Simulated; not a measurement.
# MgTl, PBEsol: a self-consistent calculation at fixed positions

Program: an electronic-structure code (development build), plane waves with its own PAW datasets. The cell is a known structure type with other elements put in, at an estimated volume. It was generated, and needn't be a real material.

## Input

Lengths are in Å, energies in eV and positions fractional. Keys for the starting density, mixing and convergence are left out.

```yaml
crystal:
  lattice:
    - [3.524013, 0.0, 0.0]
    - [0.0, 3.524013, 0.0]
    - [0.0, 0.0, 3.524013]
  atoms:
    - { symbol: Mg, position: [0.5, 0.5, 0.5] }
    - { symbol: Tl, position: [0.0, 0.0, 0.0] }
kpoints:
  mp_grid: { grid: [5, 5, 5], shift: [0.0, 0.0, 0.0] }
magnetization:
  spin_polarized: false
scf:
  occupations: { method: methfessel_paxton, width: 0.0182 }
  lower_state_search: "off"
hamiltonian:
  pseudopotentials: { kind: paw }
  xc: pbesol
basis:
  ecutwfc: 420
```

## Result

- Free energy: -13207.8398 eV per cell, -6603.9199 eV per atom (its zero depends on the PAW datasets)
- Energy extrapolated to zero smearing: -13207.8398 eV per cell
- Valence electrons: 23
- k-points at the start of the run: 10
- Spin: not polarised

Electrons near each atom are the smooth valence density's integral over a sphere (radii in Å: Mg 1.40, Tl 1.40). The spheres may overlap, only waves up to 11 Å⁻¹ are summed, and the values aren't ionic charges.

| Atom | Electrons |
|---|---|
| Mg 1 | 8.92 |
| Tl 2 | 11.44 |

Long-wave Fourier components of the smooth valence density, as its integral over the cell times exp(-iG·r), in electrons:

| h k l | d, Å | Re | Im |
|---|---|---|---|
| 0 0 1 | 3.524 | 0.54 | 0.00 |
| 0 1 0 | 3.524 | 0.54 | 0.00 |
| 1 0 0 | 3.524 | 0.54 | 0.00 |
| 0 1 1 | 2.492 | 11.9 | 0.00 |
| 0 1 -1 | 2.492 | 11.9 | 0.00 |
| 1 0 1 | 2.492 | 11.9 | 0.00 |
| 1 0 -1 | 2.492 | 11.9 | 0.00 |
| 1 1 0 | 2.492 | 11.9 | 0.00 |
| 1 -1 0 | 2.492 | 11.9 | 0.00 |
| 1 1 1 | 2.035 | -1.95 | 0.00 |
| 1 1 -1 | 2.035 | -1.95 | 0.00 |
| 1 -1 1 | 2.035 | -1.95 | 0.00 |
| 1 -1 -1 | 2.035 | -1.95 | 0.00 |
| 0 0 2 | 1.762 | 8.16 | 0.00 |

This state isn't known to be the ground state.
